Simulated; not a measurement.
# BeGa17N18, PBE: a self-consistent calculation at fixed positions

Program: an electronic-structure code (development build), plane waves with its own PAW datasets. The cell is a crystal's, with a point defect. It was generated, and needn't be a real material.

## Input

Lengths are in Å, energies in eV and positions fractional. Keys for the starting density, mixing and convergence are left out.

```yaml
crystal:
  lattice:
    - [9.59735738, 0.0, 0.0]
    - [-4.79867869, 8.3115553, 0.0]
    - [0.0, 0.0, 5.16657739]
  atoms:
    - { symbol: Be, position: [0.111111111, 0.888888889, 0.0] }
    - { symbol: Ga, position: [0.111111111, 0.222222222, 0.0] }
    - { symbol: Ga, position: [0.111111111, 0.555555556, 0.0] }
    - { symbol: Ga, position: [0.444444444, 0.888888889, 0.0] }
    - { symbol: Ga, position: [0.444444444, 0.222222222, 0.0] }
    - { symbol: Ga, position: [0.444444444, 0.555555556, 0.0] }
    - { symbol: Ga, position: [0.777777778, 0.888888889, 0.0] }
    - { symbol: Ga, position: [0.777777778, 0.222222222, 0.0] }
    - { symbol: Ga, position: [0.777777778, 0.555555556, 0.0] }
    - { symbol: Ga, position: [0.222222222, 0.777777778, 0.5] }
    - { symbol: Ga, position: [0.222222222, 0.111111111, 0.5] }
    - { symbol: Ga, position: [0.222222222, 0.444444444, 0.5] }
    - { symbol: Ga, position: [0.555555556, 0.777777778, 0.5] }
    - { symbol: Ga, position: [0.555555556, 0.111111111, 0.5] }
    - { symbol: Ga, position: [0.555555556, 0.444444444, 0.5] }
    - { symbol: Ga, position: [0.888888889, 0.777777778, 0.5] }
    - { symbol: Ga, position: [0.888888889, 0.111111111, 0.5] }
    - { symbol: Ga, position: [0.888888889, 0.444444444, 0.5] }
    - { symbol: "N", position: [0.111111111, 0.888888889, 0.399976492], spin: 0.25 }
    - { symbol: "N", position: [0.111111111, 0.222222222, 0.379] }
    - { symbol: "N", position: [0.111111111, 0.555555556, 0.379] }
    - { symbol: "N", position: [0.444444444, 0.888888889, 0.379] }
    - { symbol: "N", position: [0.444444444, 0.222222222, 0.379] }
    - { symbol: "N", position: [0.444444444, 0.555555556, 0.379] }
    - { symbol: "N", position: [0.777777778, 0.888888889, 0.379] }
    - { symbol: "N", position: [0.777777778, 0.222222222, 0.379] }
    - { symbol: "N", position: [0.777777778, 0.555555556, 0.379] }
    - { symbol: "N", position: [0.228397714, 0.771602286, 0.872274889], spin: 0.25 }
    - { symbol: "N", position: [0.228397714, 0.123462095, 0.872274889], spin: 0.25 }
    - { symbol: "N", position: [0.222222222, 0.444444444, 0.879] }
    - { symbol: "N", position: [0.555555556, 0.777777778, 0.879] }
    - { symbol: "N", position: [0.555555556, 0.111111111, 0.879] }
    - { symbol: "N", position: [0.555555556, 0.444444444, 0.879] }
    - { symbol: "N", position: [0.876537905, 0.771602286, 0.872274889], spin: 0.25 }
    - { symbol: "N", position: [0.888888889, 0.111111111, 0.879] }
    - { symbol: "N", position: [0.888888889, 0.444444444, 0.879] }
kpoints:
  mp_grid: { grid: [2, 2, 4], shift: [0.0, 0.0, 0.5] }
magnetization:
  spin_polarized: true
scf:
  occupations: { method: fermi_dirac, width: 0.0162 }
hamiltonian:
  pseudopotentials: { kind: paw }
  xc: pbe
basis:
  ecutwfc: 420
```

## Result

- Free energy: -71329.9544 eV per cell, -1981.3876 eV per atom (its zero depends on the PAW datasets)
- Energy extrapolated to zero smearing: -71329.9491 eV per cell
- Valence electrons: 313
- k-points at the start of the run: 4
- Spin: collinear

Electrons near each atom are the smooth valence density's integral over a sphere (radii in Å: Be 1.31, Ga 1.40, N 1.02). The spheres may overlap, only waves up to 11 Å⁻¹ are summed, and the values aren't ionic charges. The spin moments are the program's own, from other spheres that don't overlap.

| Atom | Electrons | Spin moment, μB |
|---|---|---|
| Be 1 | 1.73 | 0.00 |
| Ga 2 | 13.00 | 0.00 |
| Ga 3 | 13.00 | 0.00 |
| Ga 4 | 13.00 | 0.00 |
| Ga 5 | 13.00 | 0.00 |
| Ga 6 | 12.94 | 0.00 |
| Ga 7 | 13.00 | 0.00 |
| Ga 8 | 12.95 | 0.00 |
| Ga 9 | 13.00 | 0.00 |
| Ga 10 | 13.03 | 0.00 |
| Ga 11 | 13.03 | 0.00 |
| Ga 12 | 12.95 | 0.00 |
| Ga 13 | 12.95 | 0.00 |
| Ga 14 | 12.95 | 0.00 |
| Ga 15 | 12.95 | 0.00 |
| Ga 16 | 13.03 | 0.00 |
| Ga 17 | 12.95 | 0.00 |
| Ga 18 | 12.95 | 0.00 |
| N 19 | 4.95 | 0.03 |
| N 20 | 5.00 | 0.01 |
| N 21 | 5.00 | 0.01 |
| N 22 | 5.00 | 0.01 |
| N 23 | 5.00 | 0.01 |
| N 24 | 5.00 | 0.00 |
| N 25 | 5.00 | 0.01 |
| N 26 | 5.00 | 0.00 |
| N 27 | 5.00 | 0.01 |
| N 28 | 4.95 | 0.02 |
| N 29 | 4.95 | 0.02 |
| N 30 | 4.99 | 0.01 |
| N 31 | 4.99 | 0.01 |
| N 32 | 5.00 | 0.00 |
| N 33 | 4.99 | 0.01 |
| N 34 | 4.95 | 0.02 |
| N 35 | 5.00 | 0.00 |
| N 36 | 5.00 | 0.00 |

Long-wave Fourier components of the smooth valence density, as its integral over the cell times exp(-iG·r), in electrons:

| h k l | d, Å | Re | Im |
|---|---|---|---|
| 1 0 0 | 8.312 | -8.65 | 6.95 |
| 1 -1 0 | 8.312 | -1.69 | 11.0 |
| 0 1 0 | 8.312 | -8.65 | -6.95 |
| 0 0 1 | 5.167 | -10.7 | 0.90 |
| 2 -1 0 | 4.799 | 5.31 | 9.20 |
| 1 1 0 | 4.799 | -10.6 | 0.00 |
| 1 -2 0 | 4.799 | 5.31 | 9.20 |
| 1 0 1 | 4.388 | -7.82 | 6.77 |
| 1 0 -1 | 4.388 | -8.47 | 6.62 |
| 1 -1 1 | 4.388 | -1.50 | 10.6 |
| 1 -1 -1 | 4.388 | -1.96 | 10.2 |
| 0 1 1 | 4.388 | -8.47 | -6.62 |
| 0 1 -1 | 4.388 | -7.82 | -6.77 |
| 2 0 0 | 4.156 | -2.54 | 10.0 |

This state isn't known to be the ground state.
